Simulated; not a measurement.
# Ga2S2O6, a composed functional: a self-consistent calculation at fixed positions

Program: an electronic-structure code (development build), plane waves with its own PAW datasets. The cell is a known structure type with other elements put in, at an estimated volume. It was generated, and needn't be a real material.

## Input

Lengths are in Å, energies in eV and positions fractional. Keys for the starting density, mixing and convergence are left out.

```yaml
crystal:
  lattice:
    - [4.269143, 0.0, 0.0]
    - [0.0, 5.053793, 0.0]
    - [-1.697451, 0.0, 5.827479]
  atoms:
    - { symbol: Ga, position: [0.6458, 0.25, 0.2806] }
    - { symbol: Ga, position: [0.3542, 0.75, 0.7194] }
    - { symbol: S, position: [0.0857, 0.75, 0.1756] }
    - { symbol: S, position: [0.9143, 0.25, 0.8244] }
    - { symbol: O, position: [0.7408, 0.75, 0.1409] }
    - { symbol: O, position: [0.2592, 0.25, 0.8591] }
    - { symbol: O, position: [0.1996, 0.527, 0.3269] }
    - { symbol: O, position: [0.8004, 0.027, 0.6731] }
    - { symbol: O, position: [0.8004, 0.473, 0.6731] }
    - { symbol: O, position: [0.1996, 0.973, 0.3269] }
kpoints:
  mp_grid: { grid: [3, 3, 2], shift: [0, 0, 0] }
magnetization:
  spin_polarized: false
scf:
  occupations: { method: fermi_dirac }
hamiltonian:
  pseudopotentials: { kind: paw }
  xc:
    exchange: pbe
    correlation: pbe
    exx: { coeff: 0.367, omega: 0.112 }
basis:
  ecutwfc: 420
```

## Result

The hybrid ran on the mesh above. Its free energy and density were then corrected to a 5×4×3 mesh, by adding the change that a PBE run showed between the two meshes.

- Free energy: -12767.3235 eV per cell, -1276.7323 eV per atom (its zero depends on the PAW datasets)
- Valence electrons: 74
- k-points at the start of the run: 8
- Spin: not polarised

Electrons near each atom are the smooth valence density's integral over a sphere (radii in Å: Ga 1.40, S 1.32, O 0.95). The spheres may overlap, only waves up to 11 Å⁻¹ are summed, and the values aren't ionic charges.

| Atom | Electrons |
|---|---|
| Ga 1 | 11.31 |
| Ga 2 | 11.31 |
| S 3 | 9.46 |
| S 4 | 9.46 |
| O 5 | 6.04 |
| O 6 | 6.04 |
| O 7 | 6.01 |
| O 8 | 6.01 |
| O 9 | 6.01 |
| O 10 | 6.01 |

Long-wave Fourier components of the smooth valence density, as its integral over the cell times exp(-iG·r), in electrons:

| h k l | d, Å | Re | Im |
|---|---|---|---|
| 0 0 1 | 5.827 | -3.45 | 0.00 |
| 1 0 0 | 4.099 | -0.58 | 0.00 |
| 1 0 -1 | 3.906 | -1.73 | 0.00 |
| 0 1 1 | 3.818 | -3.00 | 0.00 |
| 0 1 -1 | 3.818 | 3.00 | 0.00 |
| 1 1 0 | 3.183 | 11.1 | 0.00 |
| 1 -1 0 | 3.183 | -11.1 | 0.00 |
| 1 1 -1 | 3.090 | -23.5 | 0.00 |
| 1 -1 -1 | 3.090 | 23.5 | 0.00 |
| 1 0 1 | 2.983 | 4.70 | 0.00 |
| 0 0 2 | 2.914 | -30.5 | 0.00 |
| 1 0 -2 | 2.768 | -9.96 | 0.00 |
| 1 1 1 | 2.569 | 4.94 | 0.00 |
| 1 -1 1 | 2.569 | -4.94 | 0.00 |

This state isn't known to be the ground state.
